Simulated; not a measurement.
# Zn6K2P6, r2SCAN: a self-consistent calculation at fixed positions

Program: an electronic-structure code (development build), plane waves with its own PAW datasets. The cell is a known structure type with other elements put in, at an estimated volume. It was generated, and needn't be a real material.

## Input

Lengths are in Å, energies in eV and positions fractional. Keys for the starting density, mixing and convergence are left out.

```yaml
crystal:
  lattice:
    - [4.008292, 0.0, 0.0]
    - [-2.004146, 3.471284, 0.0]
    - [0.0, 0.0, 19.639221]
  atoms:
    - { symbol: Zn, position: [0.3333, 0.6667, 0.12724] }
    - { symbol: Zn, position: [0.6666, 0.3333, 0.62724] }
    - { symbol: Zn, position: [0.3333, 0.6667, 0.37276] }
    - { symbol: Zn, position: [0.6667, 0.3334, 0.87276] }
    - { symbol: K, position: [0.0, 0.0, 0.0] }
    - { symbol: K, position: [0.0, 0.0, 0.5] }
    - { symbol: P, position: [0.3333, 0.6667, 0.57775] }
    - { symbol: P, position: [0.6666, 0.3333, 0.07775] }
    - { symbol: P, position: [0.3333, 0.6667, 0.92225] }
    - { symbol: P, position: [0.6667, 0.3334, 0.42225] }
    - { symbol: Zn, position: [0.3333, 0.6667, 0.75] }
    - { symbol: Zn, position: [0.6666, 0.3333, 0.25] }
    - { symbol: P, position: [0.3333, 0.6667, 0.25] }
    - { symbol: P, position: [0.6666, 0.3333, 0.75] }
kpoints:
  mp_grid: { grid: [5, 5, 1], shift: [0.0, 0.0, 0.0] }
magnetization:
  spin_polarized: false
scf:
  occupations: { method: fermi_dirac }
  lower_state_search: "off"
hamiltonian:
  pseudopotentials: { kind: paw }
  xc: r2scan
basis:
  ecutwfc: 500
```

## Result

- Free energy: -27593.3714 eV per cell, -1970.9551 eV per atom (its zero depends on the PAW datasets)
- Energy extrapolated to zero smearing: -27593.2281 eV per cell
- Valence electrons: 120
- k-points at the start of the run: 13
- Spin: not polarised

Electrons near each atom are the smooth valence density's integral over a sphere (radii in Å: Zn 1.40, K 1.40, P 1.39). The spheres may overlap, only waves up to 11 Å⁻¹ are summed, and the values aren't ionic charges.

| Atom | Electrons |
|---|---|
| Zn 1 | 11.24 |
| Zn 2 | 11.24 |
| Zn 3 | 11.24 |
| Zn 4 | 11.24 |
| K 5 | 8.12 |
| K 6 | 8.12 |
| P 7 | 4.40 |
| P 8 | 4.40 |
| P 9 | 4.40 |
| P 10 | 4.40 |
| Zn 11 | 11.37 |
| Zn 12 | 11.37 |
| P 13 | 4.71 |
| P 14 | 4.71 |

Long-wave Fourier components of the smooth valence density, as its integral over the cell times exp(-iG·r), in electrons:

| h k l | d, Å | Re | Im |
|---|---|---|---|
| 0 0 2 | 9.820 | -6.36 | 0.00 |
| 0 0 4 | 4.910 | -4.72 | 0.00 |
| 0 1 0 | 3.471 | -22.8 | 0.00 |
| 1 0 0 | 3.471 | -22.8 | -0.01 |
| 1 -1 0 | 3.471 | -22.8 | -0.01 |
| 0 1 1 | 3.418 | 7.06 | 0.00 |
| 0 1 -1 | 3.418 | -7.06 | 0.00 |
| 1 0 1 | 3.418 | -7.06 | 0.00 |
| 1 0 -1 | 3.418 | 7.06 | 0.00 |
| 1 -1 1 | 3.418 | 7.06 | 0.00 |
| 1 -1 -1 | 3.418 | -7.06 | 0.00 |
| 0 0 6 | 3.273 | -16.4 | 0.00 |
| 0 1 2 | 3.273 | 19.9 | -0.01 |
| 0 1 -2 | 3.273 | 19.9 | 0.01 |

This state isn't known to be the ground state.
